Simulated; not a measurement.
# K2Cl6RhNa, PBE: a self-consistent calculation at fixed positions

Program: an electronic-structure code (development build), plane waves with its own PAW datasets. The cell is a known structure type with other elements put in, at an estimated volume. It was generated, and needn't be a real material.

## Input

Lengths are in Å, energies in eV and positions fractional. Keys for the starting density, mixing and convergence are left out.

```yaml
crystal:
  lattice:
    - [0.0, 4.844304, 4.844304]
    - [4.844304, 0.0, 4.844304]
    - [4.844304, 4.844304, 0.0]
  atoms:
    - { symbol: K, position: [0.25, 0.25, 0.25] }
    - { symbol: K, position: [0.75, 0.75, 0.75] }
    - { symbol: Cl, position: [0.762, 0.238, 0.238] }
    - { symbol: Cl, position: [0.238, 0.762, 0.238] }
    - { symbol: Cl, position: [0.238, 0.762, 0.762] }
    - { symbol: Cl, position: [0.762, 0.238, 0.762] }
    - { symbol: Cl, position: [0.238, 0.238, 0.762] }
    - { symbol: Cl, position: [0.762, 0.762, 0.238] }
    - { symbol: Rh, position: [0.0, 0.0, 0.0] }
    - { symbol: Na, position: [0.5, 0.5, 0.5] }
kpoints:
  mp_grid: { grid: [3, 3, 3], shift: [0.0, 0.0, 0.0] }
magnetization:
  spin_polarized: false
scf:
  occupations: { method: gaussian, width: 0.1512 }
  lower_state_search: "off"
hamiltonian:
  pseudopotentials: { kind: paw }
  xc: pbe
basis:
  ecutwfc: 420
```

## Result

- Free energy: -17455.2677 eV per cell, -1745.5268 eV per atom (its zero depends on the PAW datasets)
- Energy extrapolated to zero smearing: -17455.2677 eV per cell
- Valence electrons: 86
- k-points at the start of the run: 4
- Spin: not polarised

Electrons near each atom are the smooth valence density's integral over a sphere (radii in Å: K 1.40, Cl 1.28, Rh 1.40, Na 1.40). The spheres may overlap, only waves up to 11 Å⁻¹ are summed, and the values aren't ionic charges.

| Atom | Electrons |
|---|---|
| K 1 | 7.80 |
| K 2 | 7.80 |
| Cl 3 | 6.30 |
| Cl 4 | 6.30 |
| Cl 5 | 6.30 |
| Cl 6 | 6.30 |
| Cl 7 | 6.30 |
| Cl 8 | 6.30 |
| Rh 9 | 16.54 |
| Na 10 | 8.52 |

Long-wave Fourier components of the smooth valence density, as its integral over the cell times exp(-iG·r), in electrons:

| h k l | d, Å | Re | Im |
|---|---|---|---|
| 0 0 1 | 5.594 | 9.22 | 0.00 |
| 0 1 0 | 5.594 | 9.22 | 0.00 |
| 1 0 0 | 5.594 | 9.22 | 0.00 |
| 1 1 1 | 5.594 | 9.22 | 0.00 |
| 0 1 1 | 4.844 | 18.8 | 0.00 |
| 1 0 1 | 4.844 | 18.8 | 0.00 |
| 1 1 0 | 4.844 | 18.8 | 0.00 |
| 1 2 1 | 3.425 | 21.6 | 0.00 |
| 2 1 1 | 3.425 | 21.6 | 0.00 |
| 0 1 -1 | 3.425 | 21.6 | 0.00 |
| 1 0 -1 | 3.425 | 21.6 | 0.00 |
| 1 1 2 | 3.425 | 21.6 | 0.00 |
| 1 -1 0 | 3.425 | 21.6 | 0.00 |
| 0 1 2 | 2.921 | 3.33 | 0.00 |

This state isn't known to be the ground state.
